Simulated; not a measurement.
# Cl4S4Nb2, r2SCAN: a self-consistent calculation at fixed positions

Program: an electronic-structure code (development build), plane waves with its own PAW datasets. The cell is a known structure type with other elements put in, at an estimated volume. It was generated, and needn't be a real material.

## Input

Lengths are in Å, energies in eV and positions fractional. Keys for the starting density, mixing and convergence are left out.

```yaml
crystal:
  lattice:
    - [6.10223, 0.0, 0.0]
    - [-3.046963, 5.494611, 0.0]
    - [-2.540325, 1.717802, 6.267691]
  atoms:
    - { symbol: Cl, position: [0.5747, 0.3522, 0.2157] }
    - { symbol: Cl, position: [0.4253, 0.6478, 0.7843] }
    - { symbol: S, position: [0.9165, 0.1049, 0.6679] }
    - { symbol: S, position: [0.0835, 0.8951, 0.3321] }
    - { symbol: Cl, position: [0.1603, 0.5113, 0.2164] }
    - { symbol: Cl, position: [0.8397, 0.4887, 0.7836] }
    - { symbol: S, position: [0.2673, 0.0465, 0.8542] }
    - { symbol: S, position: [0.7327, 0.9535, 0.1458] }
    - { symbol: Nb, position: [0.129, 0.2601, 0.9997] }
    - { symbol: Nb, position: [0.871, 0.7399, 0.0003] }
kpoints:
  mp_grid: { grid: [4, 4, 3], shift: [0.0, 0.5, 0.5] }
magnetization:
  spin_polarized: false
scf:
  occupations: { method: fermi_dirac }
  lower_state_search: "off"
hamiltonian:
  pseudopotentials: { kind: paw }
  xc: r2scan
basis:
  ecutwfc: 500
```

## Result

- Free energy: -17096.0658 eV per cell, -1709.6066 eV per atom (its zero depends on the PAW datasets)
- Energy extrapolated to zero smearing: -17096.0622 eV per cell
- Valence electrons: 78
- k-points at the start of the run: 24
- Spin: not polarised

Electrons near each atom are the smooth valence density's integral over a sphere (radii in Å: Cl 1.28, S 1.32, Nb 1.40). The spheres may overlap, only waves up to 11 Å⁻¹ are summed, and the values aren't ionic charges.

| Atom | Electrons |
|---|---|
| Cl 1 | 6.33 |
| Cl 2 | 6.33 |
| S 3 | 5.34 |
| S 4 | 5.34 |
| Cl 5 | 6.33 |
| Cl 6 | 6.33 |
| S 7 | 5.37 |
| S 8 | 5.37 |
| Nb 9 | 11.46 |
| Nb 10 | 11.46 |

Long-wave Fourier components of the smooth valence density, as the integral over the cell of the density times exp(-iG·r), in electrons:

| h k l | d, Å | Re | Im |
|---|---|---|---|
| 0 0 1 | 6.268 | 27.9 | 0.00 |
| 0 1 0 | 5.299 | -3.29 | 0.00 |
| 1 0 0 | 5.210 | 16.8 | 0.00 |
| 1 -1 -1 | 5.012 | 14.0 | 0.00 |
| 1 -1 0 | 4.794 | 13.6 | 0.00 |
| 0 1 1 | 4.706 | -4.07 | 0.00 |
| 1 0 -1 | 4.515 | 9.14 | 0.00 |
| 1 0 1 | 3.638 | 6.40 | 0.00 |
| 0 1 -1 | 3.604 | -1.28 | 0.00 |
| 1 -1 -2 | 3.390 | 2.13 | 0.00 |
| 1 -1 1 | 3.192 | 7.35 | 0.00 |
| 1 1 0 | 3.141 | -4.01 | 0.00 |
| 1 -2 -1 | 3.135 | -5.21 | 0.00 |
| 0 0 2 | 3.134 | -3.67 | 0.00 |

This state isn't known to be the ground state.
